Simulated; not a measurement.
# N2AgAs, a composed functional: a self-consistent calculation at fixed positions

Program: an electronic-structure code (development build), plane waves with its own PAW datasets. The cell is a known structure type with other elements put in, at an estimated volume. It was generated, and needn't be a real material.

## Input

Lengths are in Å, energies in eV and positions fractional. Keys for the starting density, mixing and convergence are left out.

```yaml
crystal:
  lattice:
    - [3.42138, 0.0, 0.0]
    - [-1.71069, 2.963005, 0.0]
    - [-1.71069, 0.987668, 5.587182]
  atoms:
    - { symbol: "N", position: [0.24998, 0.75002, 0.74994] }
    - { symbol: "N", position: [0.75002, 0.24998, 0.25006] }
    - { symbol: Ag, position: [0.5, 0.5, 0.5] }
    - { symbol: As, position: [0.0, 0.0, 0.0] }
kpoints:
  mp_grid: { grid: [6, 6, 3], shift: [0.0, 0.0, 0.0] }
magnetization:
  spin_polarized: false
scf:
  occupations: { method: fermi_dirac }
  lower_state_search: "off"
hamiltonian:
  pseudopotentials: { kind: paw }
  xc: { exchange: slater, correlation: pbe }
basis:
  ecutwfc: 420
```

## Result

- Free energy: -12871.2797 eV per cell, -3217.8199 eV per atom (its zero depends on the PAW datasets)
- Energy extrapolated to zero smearing: -12871.2369 eV per cell
- Valence electrons: 44
- k-points at the start of the run: 34
- Spin: not polarised

Electrons near each atom are the smooth valence density's integral over a sphere (radii in Å: N 1.02, Ag 1.40, As 1.40). The spheres may overlap, only waves up to 11 Å⁻¹ are summed, and the values aren't ionic charges.

| Atom | Electrons |
|---|---|
| N 1 | 4.39 |
| N 2 | 4.39 |
| Ag 3 | 17.90 |
| As 4 | 13.54 |

Long-wave Fourier components of the smooth valence density, as the integral over the cell of the density times exp(-iG·r), in electrons:

| h k l | d, Å | Re | Im |
|---|---|---|---|
| 0 0 1 | 5.587 | -3.68 | 0.00 |
| 0 1 0 | 2.918 | -2.60 | 0.00 |
| 1 0 0 | 2.918 | -2.60 | 0.00 |
| 1 -1 -1 | 2.918 | -2.60 | 0.00 |
| 0 0 2 | 2.794 | 15.2 | 0.00 |
| 0 1 1 | 2.794 | 15.2 | 0.00 |
| 1 0 -1 | 2.794 | 15.2 | 0.00 |
| 1 -1 0 | 2.794 | 15.2 | 0.00 |
| 1 0 1 | 2.419 | 24.0 | 0.00 |
| 1 -1 -2 | 2.419 | 24.0 | 0.00 |
| 0 1 -1 | 2.419 | 24.0 | 0.00 |
| 0 1 2 | 2.220 | -1.66 | 0.00 |
| 1 0 -2 | 2.220 | -1.66 | 0.00 |
| 1 -1 1 | 2.220 | -1.66 | 0.00 |

This state isn't known to be the ground state.
